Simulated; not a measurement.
# MgPbF5, PBE with spin-orbit coupling: a self-consistent calculation at fixed positions

Program: an electronic-structure code (development build), plane waves with its own PAW datasets. The cell is a crystal's, with a point defect. It was generated, and needn't be a real material.

## Input

Lengths are in Å, energies in eV and positions fractional. Keys for the starting density, mixing and convergence are left out.

```yaml
crystal:
  lattice:
    - [2.620596, 4.500973, 7.6e-05]
    - [-2.641299, 4.512926, -3.3e-05]
    - [-2.634301, 1.508311, 4.637695]
  atoms:
    - { symbol: Mg, position: [0.994127, 0.00085, 9.7e-05] }
    - { symbol: Pb, position: [0.494834, 0.002453, 0.500575] }
    - { symbol: F, position: [0.235293, 0.850166, 0.769857] }
    - { symbol: F, position: [0.914944, 0.466369, 0.769408] }
    - { symbol: F, position: [0.610073, 0.145133, 0.756094] }
    - { symbol: F, position: [0.099203, 0.526068, 0.238556] }
    - { symbol: F, position: [0.38454, 0.857609, 0.243008] }
kpoints:
  mp_grid: { grid: [4, 5, 4], shift: [0.0, 0.0, 0.5] }
magnetization:
  noncollinear: true
  spin_orbit: true
scf:
  occupations: { method: fermi_dirac }
hamiltonian:
  pseudopotentials: { kind: paw_fr }
  xc: pbe
total_charge: -2
basis:
  ecutwfc: 420
```

## Result

- Free energy: -17902.0660 eV per cell, -2557.4380 eV per atom (its zero depends on the PAW datasets)
- Energy extrapolated to zero smearing: -17902.0217 eV per cell
- Valence electrons: 61
- k-points at the start of the run: 40
- Spin: spinor wavefunctions, with every site's spin moment under 0.01 μB

Electrons near each atom are the smooth valence density's integral over a sphere (radii in Å: Mg 1.40, Pb 1.40, F 0.96). The spheres may overlap, only waves up to 11 Å⁻¹ are summed, and the values aren't ionic charges.

| Atom | Electrons |
|---|---|
| Mg 1 | 9.99 |
| Pb 2 | 12.49 |
| F 3 | 6.79 |
| F 4 | 6.79 |
| F 5 | 6.81 |
| F 6 | 6.81 |
| F 7 | 6.81 |

Long-wave Fourier components of the smooth valence density, as its integral over the cell times exp(-iG·r), in electrons:

| h k l | d, Å | Re | Im |
|---|---|---|---|
| 0 0 1 | 4.638 | 0.46 | 6.23 |
| 0 1 1 | 4.327 | 4.79 | 4.28 |
| 1 0 0 | 4.312 | -0.33 | -6.79 |
| 1 1 0 | 4.288 | -4.94 | -2.82 |
| 0 1 0 | 3.810 | 16.1 | 4.32 |
| 1 0 -1 | 3.799 | 25.9 | -0.83 |
| 1 1 1 | 3.783 | 16.1 | 4.58 |
| 0 1 2 | 2.764 | 14.4 | -3.72 |
| 1 0 1 | 2.760 | 6.99 | 0.46 |
| 1 1 -1 | 2.754 | 14.0 | -4.46 |
| 1 -1 -1 | 2.631 | 2.17 | 4.05 |
| 1 2 1 | 2.614 | -1.57 | 5.13 |
| 2 1 0 | 2.604 | 1.62 | -3.88 |
| 0 1 -1 | 2.374 | -5.08 | -2.24 |

A later search on this cell and these settings reached a state 6.5 meV per atom lower, so the state above isn't the ground state.
